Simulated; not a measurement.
# Au4In6Rb, r2SCAN: a self-consistent calculation at fixed positions

Program: an electronic-structure code (development build), plane waves with its own PAW datasets. The cell is a slab in vacuum. It was generated, and needn't be a real material.

## Input

Lengths are in Å, energies in eV and positions fractional. Keys for the starting density, mixing and convergence are left out.

```yaml
crystal:
  lattice:
    - [9.028915, 0.0, 0.0]
    - [3.512499, -7.081397, 0.0]
    - [0.0, 0.0, 20.06300523]
  atoms:
    - { symbol: Au, position: [0.715113, 0.645513, 0.4324728] }
    - { symbol: Au, position: [0.232409, 0.20067, 0.42454739] }
    - { symbol: Au, position: [0.804391, 0.101608, 0.53755182] }
    - { symbol: Au, position: [0.227914, 0.578867, 0.42366534] }
    - { symbol: In, position: [0.946779, 0.732672, 0.50074483] }
    - { symbol: In, position: [0.659868, 0.668967, 0.57633466] }
    - { symbol: In, position: [0.951106, 0.308392, 0.50149191] }
    - { symbol: In, position: [0.581098, 0.403428, 0.4703894] }
    - { symbol: In, position: [0.277047, 0.373894, 0.54430267] }
    - { symbol: In, position: [0.5629, 0.018762, 0.47212131] }
    - { symbol: Rb, position: [0.236193, 0.883685, 0.55771291] }
kpoints:
  mp_grid: { grid: [3, 3, 1], shift: [0.0, 0.5, 0.0] }
magnetization:
  spin_polarized: false
scf:
  occupations: { method: fermi_dirac }
  lower_state_search: "off"
hamiltonian:
  pseudopotentials: { kind: paw }
  xc: r2scan
efield:
  axis: 3
  dipole_correction: true
basis:
  ecutwfc: 500
```

## Result

- Free energy: -89599.8960 eV per cell, -8145.4451 eV per atom (its zero depends on the PAW datasets)
- Energy extrapolated to zero smearing: -89599.7964 eV per cell
- Valence electrons: 163
- k-points at the start of the run: 5
- Spin: not polarised

Electrons near each atom are the smooth valence density's integral over a sphere (radii in Å: Au 1.40, In 1.40, Rb 1.40). The spheres may overlap, only waves up to 11 Å⁻¹ are summed, and the values aren't ionic charges.

| Atom | Electrons |
|---|---|
| Au 1 | 17.84 |
| Au 2 | 17.78 |
| Au 3 | 17.91 |
| Au 4 | 17.78 |
| In 5 | 11.45 |
| In 6 | 11.33 |
| In 7 | 11.47 |
| In 8 | 11.43 |
| In 9 | 11.36 |
| In 10 | 11.42 |
| Rb 11 | 7.48 |

Long-wave Fourier components of the smooth valence density, as its integral over the cell times exp(-iG·r), in electrons:

| h k l | d, Å | Re | Im |
|---|---|---|---|
| 0 0 1 | 20.063 | -151 | -12.5 |
| 0 0 2 | 10.031 | 120 | 21.4 |
| 1 0 0 | 8.089 | 0.04 | 7.31 |
| 1 0 1 | 7.502 | -10.6 | -7.10 |
| 1 0 -1 | 7.502 | 8.96 | -10.4 |
| 1 1 0 | 7.123 | -17.4 | 5.35 |
| 0 1 0 | 7.081 | -18.2 | -5.31 |
| 1 1 1 | 6.712 | 16.7 | 3.22 |
| 1 1 -1 | 6.712 | 13.5 | -15.5 |
| 0 0 3 | 6.688 | -77.8 | -24.1 |
| 0 1 1 | 6.678 | 14.6 | 15.2 |
| 0 1 -1 | 6.678 | 16.8 | -2.65 |
| 1 0 2 | 6.297 | 19.1 | 8.73 |
| 1 0 -2 | 6.297 | -13.2 | 16.3 |

This state isn't known to be the ground state.
